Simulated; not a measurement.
# Cu2Ga2Se4, r2SCAN with spin-orbit coupling: a self-consistent calculation at fixed positions

Program: an electronic-structure code (development build), plane waves with its own PAW datasets. The cell is strained, with displaced atoms. It was generated, and needn't be a real material.

## Input

Lengths are in Å, energies in eV and positions fractional. Keys for the starting density, mixing and convergence are left out.

```yaml
crystal:
  lattice:
    - [-0.062099, 5.425685, -0.052496]
    - [5.785676, -0.062099, 0.026121]
    - [2.836161, 2.733298, -5.602561]
  atoms:
    - { symbol: Cu, position: [0.975846, 0.97201, 0.000838] }
    - { symbol: Cu, position: [0.783664, 0.232401, 0.515609] }
    - { symbol: Ga, position: [0.505194, 0.518861, 0.986895] }
    - { symbol: Ga, position: [0.288681, 0.752791, 0.479891] }
    - { symbol: Se, position: [0.348833, 0.386423, 0.822471] }
    - { symbol: Se, position: [0.616212, 0.148709, 0.22723] }
    - { symbol: Se, position: [0.89139, 0.853549, 0.750933] }
    - { symbol: Se, position: [0.096079, 0.589711, 0.254641] }
kpoints:
  mp_grid: { grid: [4, 4, 3], shift: [0.0, 0.0, 0.5] }
magnetization:
  noncollinear: true
  spin_orbit: true
scf:
  occupations: { method: fermi_dirac, width: 0.0159 }
hamiltonian:
  pseudopotentials: { kind: paw_fr }
  xc: r2scan
basis:
  ecutwfc: 500
```

## Result

- Free energy: -42736.2116 eV per cell, -5342.0265 eV per atom (its zero depends on the PAW datasets)
- Energy extrapolated to zero smearing: -42736.2116 eV per cell
- Valence electrons: 128
- k-points at the start of the run: 26
- Spin: spinor wavefunctions, with every site's spin moment under 0.01 μB

Electrons near each atom are the smooth valence density's integral over a sphere (radii in Å: Cu 1.40, Ga 1.40, Se 1.40). The spheres may overlap, only waves up to 11 Å⁻¹ are summed, and the values aren't ionic charges.

| Atom | Electrons |
|---|---|
| Cu 1 | 18.55 |
| Cu 2 | 18.56 |
| Ga 3 | 12.77 |
| Ga 4 | 11.95 |
| Se 5 | 15.42 |
| Se 6 | 15.19 |
| Se 7 | 15.30 |
| Se 8 | 15.25 |

Long-wave Fourier components of the smooth valence density, as its integral over the cell times exp(-iG·r), in electrons:

| h k l | d, Å | Re | Im |
|---|---|---|---|
| 0 0 1 | 5.588 | 8.05 | -0.16 |
| 0 1 0 | 5.156 | 2.38 | -3.46 |
| 0 1 1 | 5.119 | -2.73 | 6.21 |
| 1 0 1 | 4.916 | -0.67 | -4.42 |
| 1 0 0 | 4.844 | 10.5 | 7.74 |
| 1 -1 0 | 4.001 | 0.65 | 5.84 |
| 1 1 1 | 3.914 | -0.49 | 18.4 |
| 1 -1 1 | 3.284 | 49.9 | 38.8 |
| 1 -1 -1 | 3.223 | 53.0 | -49.5 |
| 1 1 2 | 3.217 | 45.2 | -40.7 |
| 1 1 0 | 3.194 | 42.5 | 43.9 |
| 0 1 -1 | 3.145 | 4.04 | 3.41 |
| 0 1 2 | 3.120 | 6.36 | -14.6 |
| 1 0 2 | 3.098 | 15.3 | 0.91 |

This state isn't known to be the ground state.
